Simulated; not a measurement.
# F6ZrVAs, PBE: a self-consistent calculation at fixed positions

Program: an electronic-structure code (development build), plane waves with its own PAW datasets. The cell is a crystal's, with a point defect. It was generated, and needn't be a real material.

## Input

Lengths are in Å, energies in eV and positions fractional. Keys for the starting density, mixing and convergence are left out.

```yaml
crystal:
  lattice:
    - [0.183045, 4.211266, 4.142613]
    - [4.544176, -0.057206, 4.382864]
    - [4.424323, 4.331665, 0.062646]
  atoms:
    - { symbol: F, position: [0.261045, 0.741569, 0.238031] }
    - { symbol: F, position: [0.211634, 0.770212, 0.773393] }
    - { symbol: F, position: [0.763559, 0.242222, 0.787877] }
    - { symbol: F, position: [0.764144, 0.260088, 0.237517] }
    - { symbol: F, position: [0.238774, 0.236556, 0.770794] }
    - { symbol: F, position: [0.74116, 0.76618, 0.235228] }
    - { symbol: Zr, position: [0.010042, 0.970674, 0.00106] }
    - { symbol: V, position: [0.513425, 0.485085, 0.478218] }
    - { symbol: As, position: [0.783066, 0.730682, 0.722912] }
kpoints:
  mp_grid: { grid: [4, 4, 4], shift: [0.0, 0.5, 0.0] }
magnetization:
  spin_polarized: false
scf:
  occupations: { method: cold, width: 0.0244 }
  lower_state_search: "off"
hamiltonian:
  pseudopotentials: { kind: paw }
  xc: pbe
basis:
  ecutwfc: 420
```

## Result

- Free energy: -16805.1079 eV per cell, -1867.2342 eV per atom (its zero depends on the PAW datasets)
- Energy extrapolated to zero smearing: -16805.1075 eV per cell
- Valence electrons: 82
- k-points at the start of the run: 32
- Spin: not polarised

Electrons near each atom are the smooth valence density's integral over a sphere (radii in Å: F 0.96, Zr 1.40, V 1.40, As 1.40). The spheres may overlap, only waves up to 11 Å⁻¹ are summed, and the values aren't ionic charges.

| Atom | Electrons |
|---|---|
| F 1 | 6.70 |
| F 2 | 6.74 |
| F 3 | 6.71 |
| F 4 | 6.68 |
| F 5 | 6.70 |
| F 6 | 6.73 |
| Zr 7 | 10.38 |
| V 8 | 11.68 |
| As 9 | 13.52 |

Long-wave Fourier components of the smooth valence density, as its integral over the cell times exp(-iG·r), in electrons:

| h k l | d, Å | Re | Im |
|---|---|---|---|
| 0 1 0 | 5.133 | -1.94 | 13.2 |
| 1 1 1 | 5.038 | 0.91 | -13.5 |
| 0 0 1 | 4.946 | 0.92 | 10.7 |
| 1 0 0 | 4.762 | 2.90 | 12.8 |
| 0 1 1 | 4.384 | 18.6 | 1.12 |
| 1 0 1 | 4.297 | 18.4 | 3.47 |
| 1 1 0 | 4.221 | 18.0 | 0.83 |
| 1 2 1 | 3.154 | 12.9 | 6.73 |
| 1 1 2 | 3.095 | 13.4 | 8.80 |
| 0 1 -1 | 3.077 | 13.7 | -2.01 |
| 1 -1 0 | 3.043 | 12.8 | -5.82 |
| 2 1 1 | 2.949 | 12.9 | 0.77 |
| 1 0 -1 | 2.939 | 12.3 | -7.77 |
| 1 2 2 | 2.685 | -3.88 | 7.00 |

This state isn't known to be the ground state.
